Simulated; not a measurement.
# Sn2P2O6H2, r2SCAN: a self-consistent calculation at fixed positions

Program: an electronic-structure code (development build), plane waves with its own PAW datasets. The cell is a known structure type with other elements put in, at an estimated volume, with no exact symmetry. It was generated, and needn't be a real material.

## Input

Lengths are in Å, energies in eV and positions fractional. Keys for the starting density, mixing and convergence are left out.

```yaml
crystal:
  lattice:
    - [4.66126938, -0.19031425, 4.21822155]
    - [3.56800464, -6.2679516, 0.250455]
    - [2.32552277, 0.10480149, -4.12891419]
  atoms:
    - { symbol: Sn, position: [0.761188, 0.27172, 0.825787] }
    - { symbol: Sn, position: [0.029627, 0.726296, 0.58052] }
    - { symbol: P, position: [0.340395, 0.295445, 0.211396] }
    - { symbol: P, position: [0.656537, 0.724078, 0.031879] }
    - { symbol: O, position: [0.573677, 0.156855, 0.196523] }
    - { symbol: O, position: [0.792124, 0.835063, 0.839973] }
    - { symbol: O, position: [0.140624, 0.450146, 0.998572] }
    - { symbol: O, position: [0.599694, 0.567036, 0.911601] }
    - { symbol: O, position: [0.375607, 0.404989, 0.444907] }
    - { symbol: O, position: [0.79958, 0.600225, 0.348061] }
    - { symbol: H, position: [0.255573, 0.148667, 0.379009] }
    - { symbol: H, position: [0.420282, 0.854714, 0.97849] }
kpoints:
  mp_grid: { grid: [4, 3, 4], shift: [0.0, 0.5, 0.0] }
magnetization:
  spin_polarized: false
scf:
  occupations: { method: fermi_dirac }
  lower_state_search: "off"
hamiltonian:
  pseudopotentials: { kind: paw }
  xc: r2scan
basis:
  ecutwfc: 500
```

## Result

- Free energy: -17038.3101 eV per cell, -1419.8592 eV per atom (its zero depends on the PAW datasets)
- Energy extrapolated to zero smearing: -17038.3101 eV per cell
- Valence electrons: 76
- k-points at the start of the run: 26
- Spin: not polarised

Electrons near each atom are the smooth valence density's integral over a sphere (radii in Å: Sn 1.40, P 1.39, O 0.95, H 0.66). The spheres may overlap, only waves up to 11 Å⁻¹ are summed, and the values aren't ionic charges.

| Atom | Electrons |
|---|---|
| Sn 1 | 11.95 |
| Sn 2 | 12.05 |
| P 3 | 10.92 |
| P 4 | 8.90 |
| O 5 | 6.01 |
| O 6 | 5.78 |
| O 7 | 6.23 |
| O 8 | 5.99 |
| O 9 | 5.94 |
| O 10 | 6.01 |
| H 11 | 0.72 |
| H 12 | 0.85 |

Long-wave Fourier components of the smooth valence density, as its integral over the cell times exp(-iG·r), in electrons:

| h k l | d, Å | Re | Im |
|---|---|---|---|
| 0 1 0 | 6.214 | -17.7 | 0.91 |
| 1 1 0 | 5.612 | -4.03 | 18.0 |
| 1 0 0 | 5.383 | 0.62 | 15.9 |
| 0 0 1 | 4.377 | 5.55 | 6.50 |
| 0 1 1 | 4.285 | -6.02 | -7.59 |
| 1 0 -1 | 4.152 | 1.94 | 0.41 |
| 1 1 -1 | 3.560 | -2.02 | -22.9 |
| 1 2 0 | 3.519 | 1.36 | -8.81 |
| 1 -1 -1 | 3.353 | 0.28 | 18.2 |
| 1 1 1 | 3.352 | 1.04 | 1.33 |
| 1 -1 0 | 3.351 | 1.56 | -9.90 |
| 0 1 -1 | 3.135 | 5.22 | -7.40 |
| 0 2 0 | 3.107 | -13.5 | -0.95 |
| 2 1 0 | 3.062 | 5.31 | 11.6 |

This state isn't known to be the ground state.
